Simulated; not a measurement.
# AgCl, a composed functional: a self-consistent calculation at fixed positions

Program: an electronic-structure code (development build), plane waves with its own PAW datasets. The cell is disordered. It was generated, and needn't be a real material.

## Input

Lengths are in Å, energies in eV and positions fractional. Keys for the starting density, mixing and convergence are left out.

```yaml
crystal:
  lattice:
    - [3.460919, -0.29985, -0.216557]
    - [0.568464, 4.115488, 0.009341]
    - [0.113663, 0.105732, 3.265526]
  atoms:
    - { symbol: Ag, position: [0.520349, 0.76289, 0.514943] }
    - { symbol: Cl, position: [0.045132, 0.360038, 0.035883] }
kpoints:
  mp_grid: { grid: [5, 4, 6], shift: [0.0, 0.0, 0.5] }
magnetization:
  spin_polarized: false
scf:
  occupations: { method: fermi_dirac }
  lower_state_search: "off"
hamiltonian:
  pseudopotentials: { kind: paw }
  xc: { exchange: { b88: 0.49, rpw86: 0.51 }, correlation: lda }
basis:
  ecutwfc: 420
```

## Result

- Free energy: -8784.4758 eV per cell, -4392.2379 eV per atom (its zero depends on the PAW datasets)
- Energy extrapolated to zero smearing: -8784.4747 eV per cell
- Valence electrons: 26
- k-points at the start of the run: 60
- Spin: not polarised

Electrons near each atom are the smooth valence density's integral over a sphere (radii in Å: Ag 1.40, Cl 1.28). The spheres may overlap, only waves up to 11 Å⁻¹ are summed, and the values aren't ionic charges.

| Atom | Electrons |
|---|---|
| Ag 1 | 17.75 |
| Cl 2 | 6.18 |

Long-wave Fourier components of the smooth valence density, as its integral over the cell times exp(-iG·r), in electrons:

| h k l | d, Å | Re | Im |
|---|---|---|---|
| 0 1 0 | 4.146 | -1.97 | 11.2 |
| 1 0 0 | 3.474 | -9.67 | 0.58 |
| 0 0 1 | 3.265 | -9.46 | 0.37 |
| 1 1 0 | 2.734 | -4.98 | -13.3 |
| 0 1 1 | 2.617 | -4.23 | -12.9 |
| 1 -1 0 | 2.598 | -0.58 | 13.9 |
| 0 1 -1 | 2.516 | -1.04 | -13.3 |
| 1 0 -1 | 2.419 | 13.0 | -0.50 |
| 1 0 1 | 2.342 | 11.9 | -3.34 |
| 1 1 1 | 2.097 | 1.19 | 8.05 |
| 1 1 -1 | 2.095 | -0.07 | 7.80 |
| 1 -1 -1 | 2.084 | -0.52 | -7.68 |
| 0 2 0 | 2.073 | -9.08 | 3.00 |
| 1 -1 1 | 1.985 | -1.43 | -7.01 |

This state isn't known to be the ground state.
